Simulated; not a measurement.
# In10Ti4, r2SCAN: a self-consistent calculation at fixed positions

Program: an electronic-structure code (development build), plane waves with its own PAW datasets. The cell matches entry 7222709 of the Crystallography Open Database, at 0.978 times its volume per atom.

## Input

Lengths are in Å, energies in eV and positions fractional. Keys for the starting density, mixing and convergence are left out.

```yaml
crystal:
  lattice:
    - [9.928656, 0.0, 0.0]
    - [0.0, 9.928656, 0.0]
    - [0.0, 0.0, 2.975272]
  atoms:
    - { symbol: In, position: [0.0, 0.5, 0.0] }
    - { symbol: In, position: [0.5, 0.0, 0.0] }
    - { symbol: Ti, position: [0.17917, 0.67917, 0.5] }
    - { symbol: Ti, position: [0.32083, 0.17917, 0.5] }
    - { symbol: Ti, position: [0.82083, 0.32083, 0.5] }
    - { symbol: Ti, position: [0.67917, 0.82083, 0.5] }
    - { symbol: In, position: [0.06336, 0.20674, 0.0] }
    - { symbol: In, position: [0.79326, 0.06336, 0.0] }
    - { symbol: In, position: [0.93664, 0.79326, 0.0] }
    - { symbol: In, position: [0.20674, 0.93664, 0.0] }
    - { symbol: In, position: [0.56336, 0.29326, 0.0] }
    - { symbol: In, position: [0.29326, 0.43664, 0.0] }
    - { symbol: In, position: [0.43664, 0.70674, 0.0] }
    - { symbol: In, position: [0.70674, 0.56336, 0.0] }
kpoints:
  mp_grid: { grid: [2, 2, 6], shift: [0.5, 0.5, 0.0] }
magnetization:
  spin_polarized: false
scf:
  occupations: { method: fermi_dirac, width: 0.0132 }
  lower_state_search: "off"
hamiltonian:
  pseudopotentials: { kind: paw }
  xc: r2scan
basis:
  ecutwfc: 500
```

## Result

- Free energy: -66138.9586 eV per cell, -4724.2113 eV per atom (its zero depends on the PAW datasets)
- Energy extrapolated to zero smearing: -66138.9517 eV per cell
- Valence electrons: 178
- k-points at the start of the run: 4
- Spin: not polarised

Electrons near each atom are the smooth valence density's integral over a sphere (radii in Å: In 1.40, Ti 1.40). The spheres may overlap, only waves up to 11 Å⁻¹ are summed, and the values aren't ionic charges.

| Atom | Electrons |
|---|---|
| In 1 | 11.67 |
| In 2 | 11.67 |
| Ti 3 | 10.78 |
| Ti 4 | 10.78 |
| Ti 5 | 10.78 |
| Ti 6 | 10.78 |
| In 7 | 11.59 |
| In 8 | 11.59 |
| In 9 | 11.59 |
| In 10 | 11.59 |
| In 11 | 11.59 |
| In 12 | 11.59 |
| In 13 | 11.59 |
| In 14 | 11.59 |

Long-wave Fourier components of the smooth valence density, as its integral over the cell times exp(-iG·r), in electrons:

| h k l | d, Å | Re | Im |
|---|---|---|---|
| 1 1 0 | 7.021 | -8.25 | 0.00 |
| 1 -1 0 | 7.021 | -8.25 | 0.00 |
| 0 2 0 | 4.964 | -10.4 | 0.00 |
| 2 0 0 | 4.964 | -10.4 | 0.00 |
| 1 2 0 | 4.440 | -6.88 | 0.00 |
| 1 -2 0 | 4.440 | 6.88 | 0.00 |
| 2 1 0 | 4.440 | 6.88 | 0.00 |
| 2 -1 0 | 4.440 | -6.88 | 0.00 |
| 2 2 0 | 3.510 | -11.0 | 0.00 |
| 2 -2 0 | 3.510 | -11.0 | 0.00 |
| 1 3 0 | 3.140 | -21.2 | 0.00 |
| 1 -3 0 | 3.140 | -21.2 | 0.00 |
| 3 1 0 | 3.140 | -21.2 | 0.00 |
| 3 -1 0 | 3.140 | -21.2 | 0.00 |

This state isn't known to be the ground state.
